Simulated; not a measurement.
# BaB6, a composed functional: a self-consistent calculation at fixed positions

Program: an electronic-structure code (development build), plane waves with its own PAW datasets. The cell is disordered. It was generated, and needn't be a real material.

## Input

Lengths are in Å, energies in eV and positions fractional. Keys for the starting density, mixing and convergence are left out.

```yaml
crystal:
  lattice:
    - [4.254693, 0.516619, -0.021497]
    - [-0.835653, 4.05468, -0.183164]
    - [-0.635898, -0.119997, 4.670584]
  atoms:
    - { symbol: Ba, position: [0.885574, 0.974643, 0.762813] }
    - { symbol: B, position: [0.144712, 0.77246, 0.296786] }
    - { symbol: B, position: [0.441411, 0.236253, 0.035606] }
    - { symbol: B, position: [0.489774, 0.539959, 0.42611] }
    - { symbol: B, position: [0.814424, 0.451652, 0.214162] }
    - { symbol: B, position: [0.163372, 0.21925, 0.315331] }
    - { symbol: B, position: [0.408925, 0.689874, 0.017295] }
kpoints:
  mp_grid: { grid: [4, 5, 4], shift: [0.5, 0.0, 0.5] }
magnetization:
  spin_polarized: false
scf:
  occupations: { method: fermi_dirac }
  lower_state_search: "off"
hamiltonian:
  pseudopotentials: { kind: paw }
  xc: { exchange: b88, correlation: lda }
basis:
  ecutwfc: 420
```

## Result

- Free energy: -6994.0894 eV per cell, -999.1556 eV per atom (its zero depends on the PAW datasets)
- Energy extrapolated to zero smearing: -6994.0531 eV per cell
- Valence electrons: 28
- k-points at the start of the run: 40
- Spin: not polarised

Electrons near each atom are the smooth valence density's integral over a sphere (radii in Å: Ba 1.40, B 1.15). The spheres may overlap, only waves up to 11 Å⁻¹ are summed, and the values aren't ionic charges.

| Atom | Electrons |
|---|---|
| Ba 1 | 7.64 |
| B 2 | 3.01 |
| B 3 | 2.86 |
| B 4 | 2.91 |
| B 5 | 3.06 |
| B 6 | 3.00 |
| B 7 | 2.72 |

Long-wave Fourier components of the smooth valence density, as its integral over the cell times exp(-iG·r), in electrons:

| h k l | d, Å | Re | Im |
|---|---|---|---|
| 0 0 1 | 4.661 | 1.80 | -1.78 |
| 1 0 0 | 4.226 | 1.75 | 0.26 |
| 0 1 0 | 4.124 | 1.74 | 0.63 |
| 1 0 -1 | 3.386 | 2.51 | -1.80 |
| 0 1 -1 | 3.175 | 1.76 | -5.77 |
| 1 -1 0 | 3.092 | 4.05 | 0.71 |
| 0 1 1 | 3.009 | -0.25 | 4.62 |
| 1 0 1 | 2.925 | -4.43 | 1.45 |
| 1 1 0 | 2.829 | 3.78 | 1.05 |
| 1 -1 -1 | 2.659 | 1.59 | -2.48 |
| 1 1 -1 | 2.577 | 2.67 | -0.43 |
| 1 -1 1 | 2.501 | -3.37 | 1.77 |
| 0 0 2 | 2.330 | -1.80 | 1.22 |
| 1 1 1 | 2.285 | -2.51 | 1.17 |

This state isn't known to be the ground state.
